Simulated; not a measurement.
# H4O8Li2, r2SCAN: a self-consistent calculation at fixed positions

Program: an electronic-structure code (development build), plane waves with its own PAW datasets. The cell is a known structure type with other elements put in, at an estimated volume. It was generated, and needn't be a real material.

## Input

Lengths are in Å, energies in eV and positions fractional. Keys for the starting density, mixing and convergence are left out.

```yaml
crystal:
  lattice:
    - [0.0, 3.827704, 3.827704]
    - [3.827704, 0.0, 3.827704]
    - [3.827704, 3.827704, 0.0]
  atoms:
    - { symbol: H, position: [0.5, 0.5, 0.5] }
    - { symbol: H, position: [0.0, 0.5, 0.5] }
    - { symbol: H, position: [0.5, 0.5, 0.0] }
    - { symbol: H, position: [0.5, 0.0, 0.5] }
    - { symbol: O, position: [0.26147, 0.26147, 0.26147] }
    - { symbol: O, position: [0.28441, 0.73853, 0.73853] }
    - { symbol: O, position: [0.26147, 0.26147, 0.71559] }
    - { symbol: O, position: [0.73853, 0.28441, 0.73853] }
    - { symbol: O, position: [0.71559, 0.26147, 0.26147] }
    - { symbol: O, position: [0.73853, 0.73853, 0.73853] }
    - { symbol: O, position: [0.26147, 0.71559, 0.26147] }
    - { symbol: O, position: [0.73853, 0.73853, 0.28441] }
    - { symbol: Li, position: [0.125, 0.125, 0.125] }
    - { symbol: Li, position: [0.875, 0.875, 0.875] }
kpoints:
  mp_grid: { grid: [4, 4, 4], shift: [0.0, 0.0, 0.0] }
magnetization:
  spin_polarized: false
scf:
  occupations: { method: fermi_dirac }
  lower_state_search: "off"
hamiltonian:
  pseudopotentials: { kind: paw }
  xc: r2scan
basis:
  ecutwfc: 500
```

## Result

- Free energy: -4987.0171 eV per cell, -356.2155 eV per atom (its zero depends on the PAW datasets)
- Energy extrapolated to zero smearing: -4986.7225 eV per cell
- Valence electrons: 58
- k-points at the start of the run: 8
- Spin: not polarised

Electrons near each atom are the smooth valence density's integral over a sphere (radii in Å: H 0.66, O 0.95, Li 1.40). The spheres may overlap, only waves up to 11 Å⁻¹ are summed, and the values aren't ionic charges.

| Atom | Electrons |
|---|---|
| H 1 | 0.34 |
| H 2 | 0.34 |
| H 3 | 0.34 |
| H 4 | 0.34 |
| O 5 | 5.28 |
| O 6 | 5.28 |
| O 7 | 5.28 |
| O 8 | 5.28 |
| O 9 | 5.28 |
| O 10 | 5.28 |
| O 11 | 5.28 |
| O 12 | 5.28 |
| Li 13 | 4.72 |
| Li 14 | 4.72 |

Long-wave Fourier components of the smooth valence density, as its integral over the cell times exp(-iG·r), in electrons:

| h k l | d, Å | Re | Im |
|---|---|---|---|
| 0 1 0 | 4.420 | -2.52 | 0.00 |
| 1 0 0 | 4.420 | -2.52 | 0.00 |
| 0 0 1 | 4.420 | -2.52 | 0.00 |
| 1 1 1 | 4.420 | 2.52 | 0.00 |
| 1 -1 0 | 2.707 | 4.32 | 0.00 |
| 0 1 -1 | 2.707 | 4.32 | 0.00 |
| 1 0 -1 | 2.707 | 4.32 | 0.00 |
| 1 2 1 | 2.707 | -4.32 | 0.00 |
| 2 1 1 | 2.707 | -4.32 | 0.00 |
| 1 1 2 | 2.707 | -4.32 | 0.00 |
| 0 2 1 | 2.308 | -1.88 | 0.00 |
| 1 1 -1 | 2.308 | 1.88 | 0.00 |
| 1 2 0 | 2.308 | -1.88 | 0.00 |
| 1 -1 1 | 2.308 | 1.88 | 0.00 |

This state isn't known to be the ground state.
